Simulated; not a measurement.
# Cu2Nd2Cs2Se6, r2SCAN: a self-consistent calculation at fixed positions

Program: an electronic-structure code (development build), plane waves with its own PAW datasets. The cell is a slab in vacuum. It was generated, and needn't be a real material.

## Input

Lengths are in Å, energies in eV and positions fractional. Keys for the starting density, mixing and convergence are left out.

```yaml
crystal:
  lattice:
    - [4.242915, 0.0, 0.0]
    - [0.098951, -10.82499, 0.0]
    - [0.0, 0.0, 22.98525158]
  atoms:
    - { symbol: Cu, position: [0.796521, 0.770144, 0.57823125] }
    - { symbol: Cu, position: [0.788184, 0.242244, 0.50932151] }
    - { symbol: Nd, position: [0.288456, 0.002733, 0.54706437] }
    - { symbol: Nd, position: [0.309003, 0.502164, 0.54846375] }
    - { symbol: Cs, position: [0.812248, 0.757613, 0.3725602] }
    - { symbol: Cs, position: [0.300052, 0.256749, 0.36980235] }
    - { symbol: Se, position: [0.772108, 0.953716, 0.62390013] }
    - { symbol: Se, position: [0.815544, 0.454787, 0.46823707] }
    - { symbol: Se, position: [0.81041, 0.049388, 0.46295541] }
    - { symbol: Se, position: [0.784692, 0.551622, 0.63019765] }
    - { symbol: Se, position: [0.314511, 0.747036, 0.50524395] }
    - { symbol: Se, position: [0.288249, 0.251631, 0.58827641] }
kpoints:
  mp_grid: { grid: [4, 2, 1], shift: [0.0, 0.0, 0.0] }
magnetization:
  spin_polarized: false
scf:
  occupations: { method: fermi_dirac }
  lower_state_search: "off"
hamiltonian:
  pseudopotentials: { kind: paw }
  xc: r2scan
efield:
  axis: 3
  dipole_correction: true
basis:
  ecutwfc: 500
```

## Result

- Free energy: -72201.7277 eV per cell, -6016.8106 eV per atom (its zero depends on the PAW datasets)
- Energy extrapolated to zero smearing: -72201.4679 eV per cell
- Valence electrons: 180
- k-points at the start of the run: 6
- Spin: not polarised

Electrons near each atom are the smooth valence density's integral over a sphere (radii in Å: Cu 1.40, Nd 1.40, Cs 1.40, Se 1.40). The spheres may overlap, only waves up to 11 Å⁻¹ are summed, and the values aren't ionic charges.

| Atom | Electrons |
|---|---|
| Cu 1 | 18.42 |
| Cu 2 | 18.39 |
| Nd 3 | 11.48 |
| Nd 4 | 11.49 |
| Cs 5 | 6.66 |
| Cs 6 | 6.68 |
| Se 7 | 15.12 |
| Se 8 | 15.11 |
| Se 9 | 15.12 |
| Se 10 | 14.95 |
| Se 11 | 15.06 |
| Se 12 | 14.95 |

Long-wave Fourier components of the smooth valence density, as its integral over the cell times exp(-iG·r), in electrons:

| h k l | d, Å | Re | Im |
|---|---|---|---|
| 0 0 1 | 22.985 | -157 | 30.5 |
| 0 0 2 | 11.493 | 99.7 | -49.2 |
| 0 1 0 | 10.825 | 2.86 | 0.12 |
| 0 1 1 | 9.793 | -11.5 | 2.42 |
| 0 1 -1 | 9.793 | 5.76 | 2.09 |
| 0 1 2 | 7.880 | 15.8 | -8.74 |
| 0 1 -2 | 7.880 | -10.6 | -6.78 |
| 0 0 3 | 7.662 | -39.3 | 48.8 |
| 0 1 3 | 6.254 | -13.3 | 15.1 |
| 0 1 -3 | 6.254 | 11.1 | 10.6 |
| 0 0 4 | 5.746 | 1.29 | -31.3 |
| 0 2 0 | 5.412 | -6.73 | 1.46 |
| 0 2 1 | 5.268 | 6.61 | 8.21 |
| 0 2 -1 | 5.268 | 8.06 | -10.5 |

This state isn't known to be the ground state.
